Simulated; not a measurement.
# NaBiCs2Br6, Hartree-Fock: a self-consistent calculation at fixed positions

Program: an electronic-structure code (development build), plane waves with its own PAW datasets. The cell is a known structure type with other elements put in, at an estimated volume. It was generated, and needn't be a real material.

## Input

Lengths are in Å, energies in eV and positions fractional. Keys for the starting density, mixing and convergence are left out.

```yaml
crystal:
  lattice:
    - [0.0, 5.535405, 5.535405]
    - [5.535405, 0.0, 5.535405]
    - [5.535405, 5.535405, 0.0]
  atoms:
    - { symbol: Na, position: [0.0, 0.0, 0.0] }
    - { symbol: Bi, position: [0.5, 0.5, 0.5] }
    - { symbol: Cs, position: [0.25, 0.25, 0.25] }
    - { symbol: Cs, position: [0.75, 0.75, 0.75] }
    - { symbol: Br, position: [0.7477, 0.2523, 0.2523] }
    - { symbol: Br, position: [0.2523, 0.7477, 0.2523] }
    - { symbol: Br, position: [0.2523, 0.7477, 0.7477] }
    - { symbol: Br, position: [0.7477, 0.2523, 0.7477] }
    - { symbol: Br, position: [0.2523, 0.2523, 0.7477] }
    - { symbol: Br, position: [0.7477, 0.7477, 0.2523] }
kpoints:
  mp_grid: { grid: [2, 2, 2], shift: [0, 0, 0] }
magnetization:
  spin_polarized: false
scf:
  occupations: { method: fermi_dirac }
hamiltonian:
  pseudopotentials: { kind: paw }
  xc: hf
basis:
  ecutwfc: 420
```

## Result

The hybrid ran on the mesh above. Its free energy and density were then corrected to a 3×3×3 mesh, by adding the change that a PBE run showed between the two meshes.

- Free energy: -41426.8180 eV per cell, -4142.6818 eV per atom (its zero depends on the PAW datasets)
- Valence electrons: 84
- k-points at the start of the run: 3
- Spin: not polarised

Electrons near each atom are the smooth valence density's integral over a sphere (radii in Å: Na 1.40, Bi 1.40, Cs 1.40, Br 1.40). The spheres may overlap, only waves up to 11 Å⁻¹ are summed, and the values aren't ionic charges.

| Atom | Electrons |
|---|---|
| Na 1 | 8.32 |
| Bi 2 | 12.52 |
| Cs 3 | 6.65 |
| Cs 4 | 6.65 |
| Br 5 | 6.21 |
| Br 6 | 6.21 |
| Br 7 | 6.21 |
| Br 8 | 6.21 |
| Br 9 | 6.21 |
| Br 10 | 6.21 |

Long-wave Fourier components of the smooth valence density, as its integral over the cell times exp(-iG·r), in electrons:

| h k l | d, Å | Re | Im |
|---|---|---|---|
| 1 1 1 | 6.392 | -4.77 | 0.00 |
| 0 1 0 | 6.392 | -4.77 | 0.00 |
| 1 0 0 | 6.392 | -4.77 | 0.00 |
| 0 0 1 | 6.392 | -4.77 | 0.00 |
| 0 1 1 | 5.535 | 18.3 | 0.00 |
| 1 0 1 | 5.535 | 18.3 | 0.00 |
| 1 1 0 | 5.535 | 18.3 | 0.00 |
| 1 2 1 | 3.914 | 17.4 | 0.00 |
| 2 1 1 | 3.914 | 17.4 | 0.00 |
| 0 1 -1 | 3.914 | 17.4 | 0.00 |
| 1 0 -1 | 3.914 | 17.4 | 0.00 |
| 1 1 2 | 3.914 | 17.4 | 0.00 |
| 1 -1 0 | 3.914 | 17.4 | 0.00 |
| 0 1 2 | 3.338 | -1.58 | 0.00 |

This state isn't known to be the ground state.
